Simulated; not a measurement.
# Cl6HfTe4, a composed functional: a self-consistent calculation at fixed positions

Program: an electronic-structure code (development build), plane waves with its own PAW datasets. The cell is a known structure type with other elements put in, at an estimated volume, with no exact symmetry. It was generated, and needn't be a real material.

## Input

Lengths are in Å, energies in eV and positions fractional. Keys for the starting density, mixing and convergence are left out.

```yaml
crystal:
  lattice:
    - [7.04911054, 0.11223226, -0.07027456]
    - [0.76436757, 6.78611589, -0.18060977]
    - [1.98033256, 1.84672219, 7.40516151]
  atoms:
    - { symbol: Cl, position: [0.131746, 0.645873, 0.110608] }
    - { symbol: Cl, position: [0.885326, 0.347313, 0.883681] }
    - { symbol: Hf, position: [0.998189, 0.008841, 9.2e-05] }
    - { symbol: Cl, position: [0.224976, 0.019021, 0.699388] }
    - { symbol: Cl, position: [0.790457, 0.975431, 0.30892] }
    - { symbol: Cl, position: [0.279618, 0.127882, 0.082912] }
    - { symbol: Cl, position: [0.735435, 0.880517, 0.910232] }
    - { symbol: Te, position: [0.506185, 0.416544, 0.28795] }
    - { symbol: Te, position: [0.498593, 0.590919, 0.717153] }
    - { symbol: Te, position: [0.277015, 0.683401, 0.454207] }
    - { symbol: Te, position: [0.711343, 0.321354, 0.548306] }
kpoints:
  mp_grid: { grid: [3, 3, 3], shift: [0.5, 0.0, 0.0] }
magnetization:
  spin_polarized: false
scf:
  occupations: { method: gaussian, width: 0.0496 }
  lower_state_search: "off"
hamiltonian:
  pseudopotentials: { kind: paw }
  xc:
    exchange: { pbe: { weight: 1.0, kappa: 1.292, mu: 0.1242 } }
    correlation: lyp
basis:
  ecutwfc: 420
```

## Result

- Free energy: -49511.4510 eV per cell, -4501.0410 eV per atom (its zero depends on the PAW datasets)
- Energy extrapolated to zero smearing: -49511.4510 eV per cell
- Valence electrons: 132
- k-points at the start of the run: 14
- Spin: not polarised

Electrons near each atom are the smooth valence density's integral over a sphere (radii in Å: Cl 1.28, Hf 1.40, Te 1.40). The spheres may overlap, only waves up to 11 Å⁻¹ are summed, and the values aren't ionic charges.

| Atom | Electrons |
|---|---|
| Cl 1 | 6.19 |
| Cl 2 | 6.24 |
| Hf 3 | 23.88 |
| Cl 4 | 6.21 |
| Cl 5 | 6.21 |
| Cl 6 | 6.19 |
| Cl 7 | 6.21 |
| Te 8 | 14.02 |
| Te 9 | 13.99 |
| Te 10 | 13.97 |
| Te 11 | 14.03 |

Long-wave Fourier components of the smooth valence density, as its integral over the cell times exp(-iG·r), in electrons:

| h k l | d, Å | Re | Im |
|---|---|---|---|
| 0 0 1 | 7.468 | 6.22 | 0.80 |
| 1 0 0 | 6.816 | -0.76 | -0.09 |
| 0 1 0 | 6.620 | 1.48 | -0.74 |
| 1 0 1 | 5.709 | 30.3 | -0.65 |
| 0 1 1 | 5.578 | 33.1 | -1.26 |
| 1 1 0 | 4.936 | 61.6 | -0.70 |
| 1 1 1 | 4.903 | 14.3 | -1.74 |
| 1 -1 0 | 4.582 | 21.7 | 0.99 |
| 1 0 -1 | 4.553 | 41.8 | -0.04 |
| 0 1 -1 | 4.502 | 36.5 | -2.03 |
| 1 -1 1 | 3.910 | 24.9 | 2.18 |
| 1 -1 -1 | 3.900 | 34.0 | 2.86 |
| 0 0 2 | 3.734 | 16.5 | 0.91 |
| 1 0 2 | 3.635 | 26.1 | 0.28 |

This state isn't known to be the ground state.
